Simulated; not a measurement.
# ZnN2Si2, r2SCAN: a self-consistent calculation at fixed positions

Program: an electronic-structure code (development build), plane waves with its own PAW datasets. The cell is a known structure type with other elements put in, then strained and with its atoms displaced. It was generated, and needn't be a real material.

## Input

Lengths are in Å, energies in eV and positions fractional. Keys for the starting density, mixing and convergence are left out.

```yaml
crystal:
  lattice:
    - [3.532773, 3.490122, -0.054485]
    - [3.513837, -3.471187, 0.028403]
    - [0.012599, 0.040039, -3.434415]
  atoms:
    - { symbol: Zn, position: [0.004523, 0.009394, 0.003128] }
    - { symbol: "N", position: [0.251868, 0.75211, 0.020817] }
    - { symbol: "N", position: [0.735758, 0.289826, 0.963003] }
    - { symbol: Si, position: [0.230217, 0.223277, 0.495825] }
    - { symbol: Si, position: [0.758729, 0.771849, 0.526258] }
kpoints:
  mp_grid: { grid: [4, 4, 5], shift: [0.5, 0.0, 0.0] }
magnetization:
  spin_polarized: false
scf:
  occupations: { method: fermi_dirac }
  lower_state_search: "off"
hamiltonian:
  pseudopotentials: { kind: paw }
  xc: r2scan
basis:
  ecutwfc: 500
```

## Result

- Free energy: -5362.4937 eV per cell, -1072.4987 eV per atom (its zero depends on the PAW datasets)
- Energy extrapolated to zero smearing: -5362.4522 eV per cell
- Valence electrons: 30
- k-points at the start of the run: 40
- Spin: not polarised

Electrons near each atom are the smooth valence density's integral over a sphere (radii in Å: Zn 1.40, N 1.02, Si 1.40). The spheres may overlap, only waves up to 11 Å⁻¹ are summed, and the values aren't ionic charges.

| Atom | Electrons |
|---|---|
| Zn 1 | 12.62 |
| N 2 | 4.52 |
| N 3 | 4.40 |
| Si 4 | 2.79 |
| Si 5 | 2.70 |

Long-wave Fourier components of the smooth valence density, as its integral over the cell times exp(-iG·r), in electrons:

| h k l | d, Å | Re | Im |
|---|---|---|---|
| 1 0 0 | 4.965 | 10.2 | -0.31 |
| 0 1 0 | 4.939 | 9.89 | -0.48 |
| 1 1 0 | 3.523 | 13.9 | -1.63 |
| 1 -1 0 | 3.480 | 4.46 | -0.92 |
| 0 0 1 | 3.434 | 13.7 | 0.37 |
| 1 0 1 | 2.853 | 6.35 | -0.53 |
| 0 1 -1 | 2.835 | 6.12 | 0.04 |
| 0 1 1 | 2.804 | 8.03 | -0.60 |
| 1 0 -1 | 2.796 | 8.82 | -0.11 |
| 2 0 0 | 2.482 | 1.22 | -0.92 |
| 1 -1 1 | 2.473 | 1.63 | -1.01 |
| 0 2 0 | 2.469 | 1.52 | 0.47 |
| 1 1 1 | 2.468 | 13.4 | -1.04 |
| 1 1 -1 | 2.450 | 13.2 | -1.16 |

This state isn't known to be the ground state.
